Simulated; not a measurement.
# PdBr2, PBE: a self-consistent calculation at fixed positions

Program: an electronic-structure code (development build), plane waves with its own PAW datasets. The cell is a known structure type with other elements put in, at an estimated volume. It was generated, and needn't be a real material.

## Input

Lengths are in Å, energies in eV and positions fractional. Keys for the starting density, mixing and convergence are left out.

```yaml
crystal:
  lattice:
    - [3.87161727, 0.0, 0.0]
    - [-1.93580914, 3.35292403, 0.0]
    - [0.0, 0.0, 6.38434463]
  atoms:
    - { symbol: Pd, position: [0.0, 0.0, 0.0], spin: 1, spin_axis: [1.0, 0.0, 0.0] }
    - { symbol: Br, position: [0.6667, 0.3333, 0.2381] }
    - { symbol: Br, position: [0.3333, 0.6667, 0.7619] }
kpoints:
  mp_grid: { grid: [5, 5, 3], shift: [0.0, 0.0, 0.5] }
magnetization:
  noncollinear: true
  spin_orbit: false
  spin_spiral: { q: [0.0, 0.0, 0.5] }
scf:
  occupations: { method: fermi_dirac }
hamiltonian:
  pseudopotentials: { kind: paw }
  xc: pbe
basis:
  ecutwfc: 420
```

## Result

- Free energy: -12539.8131 eV per cell, -4179.9377 eV per atom (its zero depends on the PAW datasets)
- Energy extrapolated to zero smearing: -12539.7849 eV per cell
- Valence electrons: 32
- k-points at the start of the run: 24
- Spin: spinor wavefunctions

Electrons near each atom are the smooth valence density's integral over a sphere (radii in Å: Pd 1.40, Br 1.40). The spheres may overlap, only waves up to 11 Å⁻¹ are summed, and the values aren't ionic charges. The spin moments are the program's own, under a smooth weight round each atom that overlaps its neighbours', so an atom can show some of a neighbour's spin and they needn't add up to the total. Each is in the spiral's frame at its atom.

| Atom | Electrons | Spin moment (x, y, z), μB |
|---|---|---|
| Pd 1 | 16.98 | 0.88, 0.00, 0.00 |
| Br 2 | 6.00 | 0.19, -0.17, 0.00 |
| Br 3 | 6.00 | 0.19, 0.17, 0.00 |

Long-wave Fourier components of the smooth valence density, as the integral over the cell of the density times exp(-iG·r), in electrons:

| h k l | d, Å | Re | Im |
|---|---|---|---|
| 0 0 1 | 6.384 | 17.0 | 0.00 |
| 0 1 0 | 3.353 | 9.15 | 0.00 |
| 1 0 0 | 3.353 | 9.15 | 0.00 |
| 1 -1 0 | 3.353 | 9.14 | 0.00 |
| 0 0 2 | 3.192 | 5.96 | 0.00 |
| 0 1 1 | 2.969 | 6.50 | 0.00 |
| 0 1 -1 | 2.969 | 16.0 | 0.00 |
| 1 0 1 | 2.969 | 16.0 | 0.00 |
| 1 0 -1 | 2.969 | 6.50 | 0.00 |
| 1 -1 1 | 2.969 | 6.50 | 0.00 |
| 1 -1 -1 | 2.969 | 16.0 | 0.00 |
| 0 1 2 | 2.312 | 10.0 | 0.00 |
| 0 1 -2 | 2.312 | 10.8 | 0.00 |
| 1 0 2 | 2.312 | 10.8 | 0.00 |

This state isn't known to be the ground state.
